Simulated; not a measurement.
# Ca2Ru2Ge2H2, r2SCAN: a self-consistent calculation at fixed positions

Program: an electronic-structure code (development build), plane waves with its own PAW datasets. The cell is a known structure type with other elements put in, then strained and with its atoms displaced. It was generated, and needn't be a real material.

## Input

Lengths are in Å, energies in eV and positions fractional. Keys for the starting density, mixing and convergence are left out.

```yaml
crystal:
  lattice:
    - [3.981815, -0.030727, 0.0171]
    - [-0.030727, 4.015502, 0.009483]
    - [0.033164, 0.018391, 7.84211]
  atoms:
    - { symbol: Ca, position: [0.184759, 0.194492, 0.134427] }
    - { symbol: Ca, position: [0.758026, 0.755228, 0.863184] }
    - { symbol: Ru, position: [0.698028, 0.218273, 0.522699] }
    - { symbol: Ru, position: [0.189266, 0.686381, 0.529161] }
    - { symbol: Ge, position: [0.225656, 0.330003, 0.669405] }
    - { symbol: Ge, position: [0.792144, 0.776186, 0.391381] }
    - { symbol: H, position: [0.706805, 0.245257, 0.040038] }
    - { symbol: H, position: [0.244984, 0.778577, 0.998987] }
kpoints:
  mp_grid: { grid: [5, 5, 3], shift: [0.0, 0.5, 0.0] }
magnetization:
  spin_polarized: false
scf:
  occupations: { method: cold, width: 0.1328 }
  lower_state_search: "off"
hamiltonian:
  pseudopotentials: { kind: paw }
  xc: r2scan
basis:
  ecutwfc: 500
```

## Result

- Free energy: -24058.3719 eV per cell, -3007.2965 eV per atom (its zero depends on the PAW datasets)
- Energy extrapolated to zero smearing: -24058.3708 eV per cell
- Valence electrons: 82
- k-points at the start of the run: 38
- Spin: not polarised

Electrons near each atom are the smooth valence density's integral over a sphere (radii in Å: Ca 1.40, Ru 1.40, Ge 1.40, H 0.66). The spheres may overlap, only waves up to 11 Å⁻¹ are summed, and the values aren't ionic charges.

| Atom | Electrons |
|---|---|
| Ca 1 | 8.51 |
| Ca 2 | 8.47 |
| Ru 3 | 15.79 |
| Ru 4 | 16.63 |
| Ge 5 | 15.06 |
| Ge 6 | 14.52 |
| H 7 | 0.69 |
| H 8 | 0.71 |

Long-wave Fourier components of the smooth valence density, as its integral over the cell times exp(-iG·r), in electrons:

| h k l | d, Å | Re | Im |
|---|---|---|---|
| 0 0 1 | 7.842 | -32.1 | 7.87 |
| 0 1 0 | 4.015 | -3.07 | 0.94 |
| 1 0 0 | 3.981 | 8.13 | 0.49 |
| 0 0 2 | 3.921 | 18.7 | -6.59 |
| 0 1 1 | 3.581 | 9.86 | -10.3 |
| 0 1 -1 | 3.567 | 0.21 | 4.79 |
| 1 0 1 | 3.562 | 5.20 | -4.56 |
| 1 0 -1 | 3.538 | -8.85 | -1.24 |
| 1 -1 0 | 2.849 | 7.51 | 3.70 |
| 0 1 2 | 2.812 | -25.0 | 9.83 |
| 1 0 2 | 2.806 | -27.2 | 5.74 |
| 1 1 0 | 2.806 | -10.5 | 15.2 |
| 0 1 -2 | 2.799 | 26.9 | 0.95 |
| 1 0 -2 | 2.782 | 26.4 | 7.67 |

This state isn't known to be the ground state.
